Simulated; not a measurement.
# Yb4Ge4Cr2, a composed functional: a self-consistent calculation at fixed positions

Program: an electronic-structure code (development build), plane waves with its own PAW datasets. The cell is a known structure type with other elements put in, at an estimated volume. It was generated, and needn't be a real material.

## Input

Lengths are in Å, energies in eV and positions fractional. Keys for the starting density, mixing and convergence are left out.

```yaml
crystal:
  lattice:
    - [6.79423914, 0.0, 0.0]
    - [0.0, 6.79423914, 0.0]
    - [0.0, 0.0, 4.15359497]
  atoms:
    - { symbol: Yb, position: [0.17662, 0.67662, 0.5] }
    - { symbol: Yb, position: [0.32338, 0.17662, 0.5] }
    - { symbol: Yb, position: [0.82338, 0.32338, 0.5] }
    - { symbol: Yb, position: [0.67662, 0.82338, 0.5] }
    - { symbol: Ge, position: [0.6275, 0.1275, 0.0] }
    - { symbol: Ge, position: [0.8725, 0.6275, 0.0] }
    - { symbol: Ge, position: [0.3725, 0.8725, 0.0] }
    - { symbol: Ge, position: [0.1275, 0.3725, 0.0] }
    - { symbol: Cr, position: [0.0, 0.0, 0.0] }
    - { symbol: Cr, position: [0.5, 0.5, 0.0] }
kpoints:
  mp_grid: { grid: [3, 3, 4], shift: [0.5, 0.5, 0.5] }
magnetization:
  spin_polarized: false
scf:
  occupations: { method: methfessel_paxton, width: 0.2012 }
  lower_state_search: "off"
hamiltonian:
  pseudopotentials: { kind: paw }
  xc:
    exchange: { pbe: { weight: 1.0, kappa: 0.786, mu: 0.1303 } }
    correlation: lyp
basis:
  ecutwfc: 420
```

## Result

- Free energy: -78347.6789 eV per cell, -7834.7679 eV per atom (its zero depends on the PAW datasets)
- Energy extrapolated to zero smearing: -78347.7523 eV per cell
- Valence electrons: 180
- k-points at the start of the run: 6
- Spin: not polarised

Electrons near each atom are the smooth valence density's integral over a sphere (radii in Å: Yb 1.40, Ge 1.40, Cr 1.40). The spheres may overlap, only waves up to 11 Å⁻¹ are summed, and the values aren't ionic charges.

| Atom | Electrons |
|---|---|
| Yb 1 | 22.17 |
| Yb 2 | 22.17 |
| Yb 3 | 22.17 |
| Yb 4 | 22.17 |
| Ge 5 | 13.30 |
| Ge 6 | 13.30 |
| Ge 7 | 13.30 |
| Ge 8 | 13.30 |
| Cr 9 | 13.20 |
| Cr 10 | 13.20 |

Long-wave Fourier components of the smooth valence density, as its integral over the cell times exp(-iG·r), in electrons:

| h k l | d, Å | Re | Im |
|---|---|---|---|
| 1 1 0 | 4.804 | -15.4 | 0.00 |
| 1 -1 0 | 4.804 | -15.4 | 0.00 |
| 0 0 1 | 4.154 | -9.23 | 0.00 |
| 0 2 0 | 3.397 | -23.7 | 0.00 |
| 2 0 0 | 3.397 | -23.7 | 0.00 |
| 1 1 1 | 3.142 | 13.4 | 0.00 |
| 1 1 -1 | 3.142 | 13.4 | 0.00 |
| 1 -1 1 | 3.142 | 13.4 | 0.00 |
| 1 -1 -1 | 3.142 | 13.4 | 0.00 |
| 1 2 0 | 3.038 | -19.1 | 0.00 |
| 1 -2 0 | 3.038 | 19.1 | 0.00 |
| 2 1 0 | 3.038 | 19.1 | 0.00 |
| 2 -1 0 | 3.038 | -19.1 | 0.00 |
| 0 2 1 | 2.630 | 52.2 | 0.00 |

This state isn't known to be the ground state.
